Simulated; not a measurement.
# Ni4Si2O8, PBE +U: a self-consistent calculation at fixed positions

Program: an electronic-structure code (development build), plane waves with its own PAW datasets. The cell matches entry 9005829 of the Crystallography Open Database, at 1.017 times its volume per atom.

## Input

Lengths are in Å, energies in eV and positions fractional. Keys for the starting density, mixing and convergence are left out.

```yaml
crystal:
  lattice:
    - [0.0, 4.066615, 4.066615]
    - [4.066615, 0.0, 4.066615]
    - [4.066615, 4.066615, 0.0]
  atoms:
    - { symbol: Ni, position: [0.625, 0.625, 0.625], spin: 2.0 }
    - { symbol: Ni, position: [0.125, 0.625, 0.625], spin: 2.0 }
    - { symbol: Ni, position: [0.625, 0.625, 0.125], spin: 2.0 }
    - { symbol: Ni, position: [0.625, 0.125, 0.625], spin: 2.0 }
    - { symbol: Si, position: [0.0, 0.0, 0.0], spin: 0.0 }
    - { symbol: Si, position: [0.25, 0.25, 0.25], spin: 0.0 }
    - { symbol: O, position: [0.368, 0.368, 0.368], spin: 0.0 }
    - { symbol: O, position: [0.354, 0.882, 0.882], spin: 0.0 }
    - { symbol: O, position: [0.368, 0.368, 0.896], spin: 0.0 }
    - { symbol: O, position: [0.882, 0.354, 0.882], spin: 0.0 }
    - { symbol: O, position: [0.896, 0.368, 0.368], spin: 0.0 }
    - { symbol: O, position: [0.882, 0.882, 0.882], spin: 0.0 }
    - { symbol: O, position: [0.368, 0.896, 0.368], spin: 0.0 }
    - { symbol: O, position: [0.882, 0.882, 0.354], spin: 0.0 }
kpoints:
  mp_grid: { grid: [4, 4, 4], shift: [0.0, 0.0, 0.0] }
magnetization:
  spin_polarized: true
scf:
  occupations: { method: fermi_dirac, width: 0.0725 }
hamiltonian:
  pseudopotentials: { kind: paw }
  xc: pbe
  hubbard:
    projectors: all-electron-ortho-atomic
    sites: [{ species: Ni, l: d, u_eff: 1.49 }]
basis:
  ecutwfc: 420
```

## Result

- Free energy: -29170.0530 eV per cell, -2083.5752 eV per atom (its zero depends on the PAW datasets)
- Energy extrapolated to zero smearing: -29170.0530 eV per cell
- Valence electrons: 128
- k-points at the start of the run: 8
- Spin: collinear
- Total spin moment of the cell: about 8.0 μB

Electrons near each atom are the smooth valence density's integral over a sphere (radii in Å: Ni 1.38, Si 1.40, O 0.95). The spheres may overlap, only waves up to 11 Å⁻¹ are summed, and the values aren't ionic charges. The spin moments are the program's own, from other spheres that don't overlap.

| Atom | Electrons | Spin moment, μB |
|---|---|---|
| Ni 1 | 17.49 | 1.61 |
| Ni 2 | 17.49 | 1.61 |
| Ni 3 | 17.49 | 1.61 |
| Ni 4 | 17.49 | 1.61 |
| Si 5 | 6.59 | 0.01 |
| Si 6 | 6.59 | 0.01 |
| O 7 | 5.84 | 0.14 |
| O 8 | 5.84 | 0.14 |
| O 9 | 5.84 | 0.14 |
| O 10 | 5.84 | 0.14 |
| O 11 | 5.84 | 0.14 |
| O 12 | 5.84 | 0.14 |
| O 13 | 5.84 | 0.14 |
| O 14 | 5.84 | 0.14 |

Long-wave Fourier components of the smooth valence density, as its integral over the cell times exp(-iG·r), in electrons:

| h k l | d, Å | Re | Im |
|---|---|---|---|
| 0 0 1 | 4.696 | -18.0 | 18.0 |
| 0 1 0 | 4.696 | -18.0 | 18.0 |
| 1 0 0 | 4.696 | -18.0 | 18.0 |
| 1 1 1 | 4.696 | -18.0 | -18.0 |
| 0 1 -1 | 2.876 | 1.80 | 0.00 |
| 1 0 -1 | 2.876 | 1.80 | 0.00 |
| 1 1 2 | 2.876 | 1.80 | 0.00 |
| 1 2 1 | 2.876 | 1.80 | 0.00 |
| 1 -1 0 | 2.876 | 1.80 | 0.00 |
| 2 1 1 | 2.876 | 1.80 | 0.00 |
| 0 1 2 | 2.452 | 18.1 | 18.1 |
| 0 2 1 | 2.452 | 18.1 | 18.1 |
| 1 0 2 | 2.452 | 18.1 | 18.1 |
| 1 1 -1 | 2.452 | 18.1 | -18.1 |

This state isn't known to be the ground state.
